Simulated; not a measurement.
# Ti4S4B4, a composed functional: a self-consistent calculation at fixed positions

Program: an electronic-structure code (development build), plane waves with its own PAW datasets. The cell is a known structure type with other elements put in, at an estimated volume. It was generated, and needn't be a real material.

## Input

Lengths are in Å, energies in eV and positions fractional. Keys for the starting density, mixing and convergence are left out.

```yaml
crystal:
  lattice:
    - [0.0, 5.236951, 0.0]
    - [5.822506, -2.618476, 0.0]
    - [0.0, 0.0, -5.232545]
  atoms:
    - { symbol: Ti, position: [0.3392, 0.6784, 0.0] }
    - { symbol: Ti, position: [0.1608, 0.3216, 0.5] }
    - { symbol: Ti, position: [0.6608, 0.3216, 0.0] }
    - { symbol: Ti, position: [0.8392, 0.6784, 0.5] }
    - { symbol: S, position: [0.375, 0.0, 0.6253] }
    - { symbol: S, position: [0.125, 0.0, 0.1253] }
    - { symbol: S, position: [0.625, 0.0, 0.3747] }
    - { symbol: S, position: [0.875, 0.0, 0.8747] }
    - { symbol: B, position: [0.4946, 0.5, 0.75] }
    - { symbol: B, position: [0.0054, 0.5, 0.25] }
    - { symbol: B, position: [0.5054, 0.5, 0.25] }
    - { symbol: B, position: [0.9946, 0.5, 0.75] }
kpoints:
  mp_grid: { grid: [4, 3, 4], shift: [0.5, 0.5, 0.0] }
magnetization:
  spin_polarized: false
scf:
  occupations: { method: fermi_dirac }
  lower_state_search: "off"
hamiltonian:
  pseudopotentials: { kind: paw }
  xc: { exchange: rpw86, correlation: lyp }
basis:
  ecutwfc: 420
```

## Result

- Free energy: -14385.9349 eV per cell, -1198.8279 eV per atom (its zero depends on the PAW datasets)
- Energy extrapolated to zero smearing: -14385.8377 eV per cell
- Valence electrons: 84
- k-points at the start of the run: 18
- Spin: not polarised

Electrons near each atom are the smooth valence density's integral over a sphere (radii in Å: Ti 1.40, S 1.32, B 1.15). The spheres may overlap, only waves up to 11 Å⁻¹ are summed, and the values aren't ionic charges.

| Atom | Electrons |
|---|---|
| Ti 1 | 11.29 |
| Ti 2 | 11.29 |
| Ti 3 | 11.29 |
| Ti 4 | 11.29 |
| S 5 | 5.86 |
| S 6 | 5.86 |
| S 7 | 5.86 |
| S 8 | 5.86 |
| B 9 | 2.97 |
| B 10 | 2.97 |
| B 11 | 2.97 |
| B 12 | 2.97 |

Long-wave Fourier components of the smooth valence density, as its integral over the cell times exp(-iG·r), in electrons:

| h k l | d, Å | Re | Im |
|---|---|---|---|
| 0 1 0 | 5.822 | -8.88 | 0.00 |
| 1 0 1 | 3.528 | -10.8 | 0.00 |
| 1 0 -1 | 3.528 | -10.8 | 0.00 |
| 1 -1 1 | 3.528 | -10.8 | 0.00 |
| 1 -1 -1 | 3.528 | -10.8 | 0.00 |
| 0 2 0 | 2.911 | -2.00 | 0.00 |
| 1 -2 1 | 2.679 | 30.7 | 0.00 |
| 1 -2 -1 | 2.679 | 30.7 | 0.00 |
| 1 1 1 | 2.679 | 30.7 | 0.00 |
| 1 1 -1 | 2.679 | 30.7 | 0.00 |
| 2 -1 0 | 2.619 | 21.3 | 0.00 |
| 0 0 2 | 2.616 | 21.3 | 0.00 |
| 2 -2 0 | 2.388 | -6.64 | 0.00 |
| 2 0 0 | 2.388 | -6.64 | 0.00 |

This state isn't known to be the ground state.
